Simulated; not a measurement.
# Li2Sn2As2, a composed functional: a self-consistent calculation at fixed positions

Program: an electronic-structure code (development build), plane waves with its own PAW datasets. The cell is a known structure type with other elements put in, at an estimated volume. It was generated, and needn't be a real material.

## Input

Lengths are in Å, energies in eV and positions fractional. Keys for the starting density, mixing and convergence are left out.

```yaml
crystal:
  lattice:
    - [3.672598, 0.0, 0.0]
    - [-1.836299, 3.180567, 0.0]
    - [0.0, 0.0, 11.474408]
  atoms:
    - { symbol: Li, position: [0.3333, 0.6667, 0.0] }
    - { symbol: Li, position: [0.6666, 0.3333, 0.5] }
    - { symbol: Sn, position: [0.0, 0.0, 0.2823] }
    - { symbol: Sn, position: [0.0, 0.0, 0.7823] }
    - { symbol: As, position: [0.3333, 0.6667, 0.6795] }
    - { symbol: As, position: [0.6666, 0.3333, 0.1795] }
kpoints:
  mp_grid: { grid: [4, 4, 1], shift: [0, 0, 0] }
magnetization:
  spin_polarized: false
scf:
  occupations: { method: fermi_dirac }
hamiltonian:
  pseudopotentials: { kind: paw }
  xc: { exchange: pbesol, correlation: pbesol, exx: { coeff: 0.299 } }
basis:
  ecutwfc: 420
```

## Result

The hybrid ran on the mesh above. Its free energy and density were then corrected to a 6×6×2 mesh, by adding the change that a PBEsol run showed between the two meshes.

- Free energy: -22024.0212 eV per cell, -3670.6702 eV per atom (its zero depends on the PAW datasets)
- Valence electrons: 64
- k-points at the start of the run: 7
- Spin: not polarised

Electrons near each atom are the smooth valence density's integral over a sphere (radii in Å: Li 1.40, Sn 1.40, As 1.40). The spheres may overlap, only waves up to 11 Å⁻¹ are summed, and the values aren't ionic charges.

| Atom | Electrons |
|---|---|
| Li 1 | 2.36 |
| Li 2 | 2.36 |
| Sn 3 | 12.59 |
| Sn 4 | 12.59 |
| As 5 | 14.50 |
| As 6 | 14.50 |

Long-wave Fourier components of the smooth valence density, as its integral over the cell times exp(-iG·r), in electrons:

| h k l | d, Å | Re | Im |
|---|---|---|---|
| 0 0 2 | 5.737 | -33.4 | -11.2 |
| 0 1 0 | 3.181 | 4.91 | 0.00 |
| 1 0 0 | 3.181 | 4.90 | 0.00 |
| 1 -1 0 | 3.181 | 4.90 | 0.00 |
| 0 1 1 | 3.065 | -16.1 | -4.54 |
| 0 1 -1 | 3.065 | 16.1 | -4.54 |
| 1 0 1 | 3.065 | 16.1 | 4.55 |
| 1 0 -1 | 3.065 | -16.1 | 4.54 |
| 1 -1 1 | 3.065 | -16.1 | -4.55 |
| 1 -1 -1 | 3.065 | 16.1 | -4.54 |
| 0 0 4 | 2.869 | 10.2 | 7.89 |
| 0 1 2 | 2.782 | -9.64 | 13.6 |
| 0 1 -2 | 2.782 | -9.64 | -13.6 |
| 1 0 2 | 2.782 | -9.64 | 13.6 |

This state isn't known to be the ground state.
